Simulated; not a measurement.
# NiO, r2SCANh: a self-consistent calculation at fixed positions

Program: an electronic-structure code (development build), plane waves with its own PAW datasets. The cell is a known structure type with other elements put in, then strained and with its atoms displaced. It was generated, and needn't be a real material.

## Input

Lengths are in Å, energies in eV and positions fractional. Keys for the starting density, mixing and convergence are left out.

```yaml
crystal:
  lattice:
    - [0.109006, 2.313299, 2.078465]
    - [2.240407, 0.152503, 2.034967]
    - [2.2792, 2.308596, 0.113709]
  atoms:
    - { symbol: Ni, position: [0.964799, 0.027897, 0.002194], spin: 2.0 }
    - { symbol: O, position: [0.50174, 0.492719, 0.499452], spin: 0.0 }
kpoints:
  mp_grid: { grid: [4, 5, 5], shift: [0, 0, 0] }
magnetization:
  spin_polarized: true
scf:
  occupations: { method: gaussian, width: 0.0763 }
hamiltonian:
  pseudopotentials: { kind: paw }
  xc: r2scanh
basis:
  ecutwfc: 500
```

## Result

The hybrid ran on the mesh above. Its free energy and density were then corrected to a 7×7×7 mesh, by adding the change that an r2SCAN run showed between the two meshes.

- Free energy: -6412.4564 eV per cell, -3206.2282 eV per atom (its zero depends on the PAW datasets)
- Valence electrons: 24
- k-points at the start of the run: 51
- Spin: collinear
- Total spin moment of the cell: about 2.0 μB

Electrons near each atom are the smooth valence density's integral over a sphere (radii in Å: Ni 1.38, O 0.95). The spheres may overlap, only waves up to 11 Å⁻¹ are summed, and the values aren't ionic charges. The spin moments are the program's own, from other spheres that don't overlap.

| Atom | Electrons | Spin moment, μB |
|---|---|---|
| Ni 1 | 17.44 | 1.69 |
| O 2 | 5.74 | 0.24 |

Long-wave Fourier components of the smooth valence density, as its integral over the cell times exp(-iG·r), in electrons:

| h k l | d, Å | Re | Im |
|---|---|---|---|
| 1 1 1 | 2.611 | 8.46 | 0.25 |
| 1 0 0 | 2.450 | 7.95 | 2.71 |
| 0 0 1 | 2.426 | 8.21 | -0.18 |
| 0 1 0 | 2.382 | 7.97 | -2.26 |
| 1 0 1 | 2.226 | 14.6 | 2.32 |
| 0 1 1 | 2.201 | 14.5 | -1.96 |
| 1 1 0 | 1.995 | 13.5 | 0.58 |
| 1 1 2 | 1.618 | 10.8 | 0.25 |
| 2 1 1 | 1.543 | 9.82 | 2.10 |
| 1 -1 0 | 1.517 | 9.21 | 3.00 |
| 1 2 1 | 1.501 | 9.60 | -0.98 |
| 1 0 -1 | 1.457 | 9.06 | 1.75 |
| 0 1 -1 | 1.435 | 8.95 | -1.13 |
| 2 1 2 | 1.386 | 5.48 | 1.64 |

This state isn't known to be the ground state.
